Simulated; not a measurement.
# Ga4O6N, r2SCAN: a self-consistent calculation at fixed positions

Program: an electronic-structure code (development build), plane waves with its own PAW datasets. The cell is a crystal's, with a point defect. It was generated, and needn't be a real material.

## Input

Lengths are in Å, energies in eV and positions fractional. Keys for the starting density, mixing and convergence are left out.

```yaml
crystal:
  lattice:
    - [2.557599, 4.47185, 0.001747]
    - [-2.585955, 4.488222, -0.00556]
    - [-2.569937, 1.499549, 4.629254]
  atoms:
    - { symbol: Ga, position: [0.365234, 0.278448, 0.060025] }
    - { symbol: Ga, position: [0.132909, 0.696925, 0.424251] }
    - { symbol: Ga, position: [0.648991, 0.709962, 0.933193] }
    - { symbol: Ga, position: [0.876741, 0.276001, 0.585922] }
    - { symbol: O, position: [0.547265, 0.190083, 0.752152] }
    - { symbol: O, position: [0.244801, 0.835659, 0.730858] }
    - { symbol: O, position: [0.927921, 0.512116, 0.727598] }
    - { symbol: O, position: [0.423653, 0.830887, 0.241197] }
    - { symbol: O, position: [0.769724, 0.197135, 0.245911] }
    - { symbol: O, position: [0.06726, 0.536478, 0.215422] }
    - { symbol: "N", position: [0.928995, 0.876039, 0.96182] }
kpoints:
  mp_grid: { grid: [4, 5, 4], shift: [0.5, 0.5, 0.0] }
magnetization:
  spin_polarized: false
scf:
  occupations: { method: fermi_dirac }
  lower_state_search: "off"
hamiltonian:
  pseudopotentials: { kind: paw }
  xc: r2scan
basis:
  ecutwfc: 500
```

## Result

- Free energy: -18950.6662 eV per cell, -1722.7878 eV per atom (its zero depends on the PAW datasets)
- Energy extrapolated to zero smearing: -18950.6231 eV per cell
- Valence electrons: 93
- k-points at the start of the run: 40
- Spin: not polarised

Electrons near each atom are the smooth valence density's integral over a sphere (radii in Å: Ga 1.40, O 0.95, N 1.02). The spheres may overlap, only waves up to 11 Å⁻¹ are summed, and the values aren't ionic charges.

| Atom | Electrons |
|---|---|
| Ga 1 | 12.47 |
| Ga 2 | 12.74 |
| Ga 3 | 12.64 |
| Ga 4 | 12.84 |
| O 5 | 5.79 |
| O 6 | 5.75 |
| O 7 | 5.77 |
| O 8 | 5.71 |
| O 9 | 5.71 |
| O 10 | 5.98 |
| N 11 | 5.27 |

Long-wave Fourier components of the smooth valence density, as its integral over the cell times exp(-iG·r), in electrons:

| h k l | d, Å | Re | Im |
|---|---|---|---|
| 0 0 1 | 4.633 | 5.34 | 2.21 |
| 1 1 0 | 4.265 | -0.37 | 4.15 |
| 0 1 1 | 4.254 | 4.72 | 3.19 |
| 1 0 0 | 4.239 | 5.62 | 1.13 |
| 0 1 0 | 3.766 | -7.50 | 2.97 |
| 1 1 1 | 3.764 | -8.37 | 3.01 |
| 1 0 -1 | 3.743 | -8.76 | 1.63 |
| 1 1 -1 | 2.747 | -27.0 | 3.86 |
| 1 0 1 | 2.741 | -27.1 | 2.79 |
| 0 1 2 | 2.740 | -27.5 | 3.01 |
| 1 2 1 | 2.590 | 17.3 | 6.44 |
| 2 1 0 | 2.576 | 23.1 | 3.07 |
| 1 -1 -1 | 2.572 | 23.0 | -5.30 |
| 0 1 -1 | 2.364 | 0.62 | 0.50 |

This state isn't known to be the ground state.
